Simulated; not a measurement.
# C2Cl2O4Pb2, a composed functional: a self-consistent calculation at fixed positions

Program: an electronic-structure code (development build), plane waves with its own PAW datasets. The cell is strained, with displaced atoms. It was generated, and needn't be a real material.

## Input

Lengths are in Å, energies in eV and positions fractional. Keys for the starting density, mixing and convergence are left out.

```yaml
crystal:
  lattice:
    - [2.983024, 2.948315, -0.007343]
    - [3.032523, -2.998401, -0.019783]
    - [0.912711, -0.02712, -9.487933]
  atoms:
    - { symbol: C, position: [0.629612, 0.37658, 0.502819] }
    - { symbol: C, position: [0.365812, 0.64509, 0.502726] }
    - { symbol: Cl, position: [0.280524, 0.277825, 0.881458] }
    - { symbol: Cl, position: [0.730132, 0.730018, 0.117919] }
    - { symbol: O, position: [0.794604, 0.328566, 0.610452] }
    - { symbol: O, position: [0.662305, 0.212665, 0.391451] }
    - { symbol: O, position: [0.229022, 0.652294, 0.397803] }
    - { symbol: O, position: [0.320085, 0.800652, 0.610801] }
    - { symbol: Pb, position: [0.755948, 0.780884, 0.780048] }
    - { symbol: Pb, position: [0.220491, 0.2408, 0.220502] }
kpoints:
  mp_grid: { grid: [4, 4, 2], shift: [0.5, 0.5, 0.5] }
magnetization:
  spin_polarized: false
scf:
  occupations: { method: fermi_dirac, width: 0.0373 }
  lower_state_search: "off"
hamiltonian:
  pseudopotentials: { kind: paw }
  xc: { exchange: r2scan, correlation: pbesol }
basis:
  ecutwfc: 500
```

## Result

- Free energy: -28831.1736 eV per cell, -2883.1174 eV per atom (its zero depends on the PAW datasets)
- Energy extrapolated to zero smearing: -28831.1736 eV per cell
- Valence electrons: 74
- k-points at the start of the run: 16
- Spin: not polarised

Electrons near each atom are the smooth valence density's integral over a sphere (radii in Å: C 1.06, Cl 1.28, O 0.95, Pb 1.40). The spheres may overlap, only waves up to 11 Å⁻¹ are summed, and the values aren't ionic charges.

| Atom | Electrons |
|---|---|
| C 1 | 5.24 |
| C 2 | 5.84 |
| Cl 3 | 6.23 |
| Cl 4 | 6.22 |
| O 5 | 5.95 |
| O 6 | 5.91 |
| O 7 | 6.12 |
| O 8 | 5.98 |
| Pb 9 | 11.69 |
| Pb 10 | 11.68 |

Long-wave Fourier components of the smooth valence density, as its integral over the cell times exp(-iG·r), in electrons:

| h k l | d, Å | Re | Im |
|---|---|---|---|
| 0 0 1 | 9.484 | -11.2 | 0.46 |
| 0 0 2 | 4.742 | -7.81 | -0.29 |
| 0 1 0 | 4.253 | -5.40 | -0.33 |
| 1 0 0 | 4.184 | -5.98 | -0.25 |
| 0 1 1 | 3.992 | -7.59 | 1.54 |
| 1 0 1 | 3.927 | -7.10 | -0.20 |
| 0 1 -1 | 3.777 | 17.0 | -1.42 |
| 1 0 -1 | 3.737 | 16.6 | 1.37 |
| 0 1 2 | 3.289 | -2.60 | 0.10 |
| 1 0 2 | 3.248 | -2.57 | -2.27 |
| 0 0 3 | 3.161 | -8.90 | -0.15 |
| 0 1 -2 | 3.055 | -7.99 | 1.01 |
| 1 0 -2 | 3.038 | -7.25 | 1.08 |
| 1 1 0 | 2.992 | -4.00 | 0.08 |

This state isn't known to be the ground state.
